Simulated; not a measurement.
# Os4Pu2, a composed functional: a self-consistent calculation at fixed positions

Program: an electronic-structure code (development build), plane waves with its own PAW datasets. The cell matches entry 2300520 of the Crystallography Open Database, at 1.001 times its volume per atom.

## Input

Lengths are in Å, energies in eV and positions fractional. Keys for the starting density, mixing and convergence are left out.

```yaml
crystal:
  lattice:
    - [0.0, 3.76679796, 3.76679796]
    - [3.76679796, 0.0, 3.76679796]
    - [3.76679796, 3.76679796, 0.0]
  atoms:
    - { symbol: Os, position: [0.625, 0.625, 0.625] }
    - { symbol: Os, position: [0.125, 0.625, 0.625] }
    - { symbol: Os, position: [0.625, 0.625, 0.125] }
    - { symbol: Os, position: [0.625, 0.125, 0.625] }
    - { symbol: Pu, position: [0.0, 0.0, 0.0] }
    - { symbol: Pu, position: [0.25, 0.25, 0.25] }
kpoints:
  mp_grid: { grid: [4, 4, 4], shift: [0.0, 0.0, 0.0] }
magnetization:
  spin_polarized: false
scf:
  occupations: { method: fermi_dirac }
  lower_state_search: standard
hamiltonian:
  pseudopotentials: { kind: paw }
  xc: { exchange: r2scan, correlation: pbe }
basis:
  ecutwfc: 500
```

## Result

- Free energy: -75730.5111 eV per cell, -12621.7518 eV per atom (its zero depends on the PAW datasets)
- Energy extrapolated to zero smearing: -75730.3266 eV per cell
- Valence electrons: 96
- k-points at the start of the run: 36 (the crystal's symmetry wasn't imposed)
- Spin: not polarised

Electrons near each atom are the smooth valence density's integral over a sphere (radii in Å: Os 1.40, Pu 1.40). The spheres may overlap, only waves up to 11 Å⁻¹ are summed, and the values aren't ionic charges.

| Atom | Electrons |
|---|---|
| Os 1 | 15.07 |
| Os 2 | 15.07 |
| Os 3 | 15.07 |
| Os 4 | 15.08 |
| Pu 5 | 13.34 |
| Pu 6 | 13.34 |

Long-wave Fourier components of the smooth valence density, as the integral over the cell of the density times exp(-iG·r), in electrons:

| h k l | d, Å | Re | Im |
|---|---|---|---|
| 0 1 0 | 4.349 | -6.28 | 6.28 |
| 1 0 0 | 4.349 | -6.30 | 6.30 |
| 1 1 1 | 4.349 | -6.30 | -6.30 |
| 0 0 1 | 4.349 | -6.30 | 6.30 |
| 1 1 2 | 2.663 | 12.2 | 0.00 |
| 1 2 1 | 2.663 | 12.2 | 0.00 |
| 1 -1 0 | 2.663 | 12.2 | 0.00 |
| 2 1 1 | 2.663 | 12.2 | 0.00 |
| 0 1 -1 | 2.663 | 12.2 | 0.00 |
| 1 0 -1 | 2.663 | 12.2 | 0.00 |
| 0 2 1 | 2.272 | 13.6 | 13.6 |
| 1 2 2 | 2.272 | 13.6 | -13.6 |
| 1 -1 1 | 2.272 | 13.6 | -13.6 |
| 1 -1 -1 | 2.272 | 13.6 | 13.6 |

This state isn't known to be the ground state.
